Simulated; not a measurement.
# Ni2Mn6N2, r2SCAN: a self-consistent calculation at fixed positions

Program: an electronic-structure code (development build), plane waves with its own PAW datasets. The cell is strained, with displaced atoms. It was generated, and needn't be a real material.

## Input

Lengths are in Å, energies in eV and positions fractional. Keys for the starting density, mixing and convergence are left out.

```yaml
crystal:
  lattice:
    - [7.642052, 0.134634, 0.01408]
    - [0.067317, 3.627737, -0.008847]
    - [0.00704, -0.008847, 3.735222]
  atoms:
    - { symbol: Ni, position: [0.976044, 0.995991, 0.992456] }
    - { symbol: Ni, position: [0.504459, 0.016192, 0.974413] }
    - { symbol: Mn, position: [0.003055, 0.489644, 0.514589] }
    - { symbol: Mn, position: [0.489353, 0.49773, 0.475352] }
    - { symbol: Mn, position: [0.237323, 0.997439, 0.465999] }
    - { symbol: Mn, position: [0.741722, 0.948469, 0.499121] }
    - { symbol: Mn, position: [0.252679, 0.529528, 0.978659] }
    - { symbol: Mn, position: [0.738895, 0.476377, 0.027243] }
    - { symbol: "N", position: [0.226519, 0.472639, 0.546232] }
    - { symbol: "N", position: [0.754522, 0.501586, 0.530299] }
kpoints:
  mp_grid: { grid: [3, 5, 5], shift: [0.5, 0.5, 0.0] }
magnetization:
  spin_polarized: false
scf:
  occupations: { method: fermi_dirac }
  lower_state_search: "off"
hamiltonian:
  pseudopotentials: { kind: paw }
  xc: r2scan
basis:
  ecutwfc: 500
```

## Result

- Free energy: -35880.5339 eV per cell, -3588.0534 eV per atom (its zero depends on the PAW datasets)
- Energy extrapolated to zero smearing: -35880.3111 eV per cell
- Valence electrons: 136
- k-points at the start of the run: 38
- Spin: not polarised

Electrons near each atom are the smooth valence density's integral over a sphere (radii in Å: Ni 1.38, Mn 1.40, N 1.02). The spheres may overlap, only waves up to 11 Å⁻¹ are summed, and the values aren't ionic charges.

| Atom | Electrons |
|---|---|
| Ni 1 | 17.75 |
| Ni 2 | 17.78 |
| Mn 3 | 15.71 |
| Mn 4 | 15.01 |
| Mn 5 | 15.57 |
| Mn 6 | 15.91 |
| Mn 7 | 15.66 |
| Mn 8 | 15.48 |
| N 9 | 5.69 |
| N 10 | 5.53 |

Long-wave Fourier components of the smooth valence density, as the integral over the cell of the density times exp(-iG·r), in electrons:

| h k l | d, Å | Re | Im |
|---|---|---|---|
| 1 0 0 | 7.638 | -0.17 | 1.88 |
| 2 0 0 | 3.819 | -1.49 | -0.52 |
| 0 0 1 | 3.735 | -0.89 | 1.18 |
| 0 1 0 | 3.626 | -1.22 | 1.69 |
| 1 0 1 | 3.361 | -0.76 | 4.24 |
| 1 0 -1 | 3.350 | -3.16 | 1.82 |
| 1 1 0 | 3.322 | 0.20 | 3.88 |
| 1 -1 0 | 3.231 | 0.93 | 1.73 |
| 2 1 0 | 2.678 | 11.7 | -3.51 |
| 2 0 1 | 2.675 | 11.2 | 7.41 |
| 2 0 -1 | 2.665 | 11.6 | 1.36 |
| 0 1 -1 | 2.608 | 12.8 | -2.65 |
| 0 1 1 | 2.595 | 12.6 | -2.52 |
| 2 -1 0 | 2.583 | 12.0 | 6.18 |

This state isn't known to be the ground state. Spin polarisation was switched off, and a magnetic state may lie much lower.
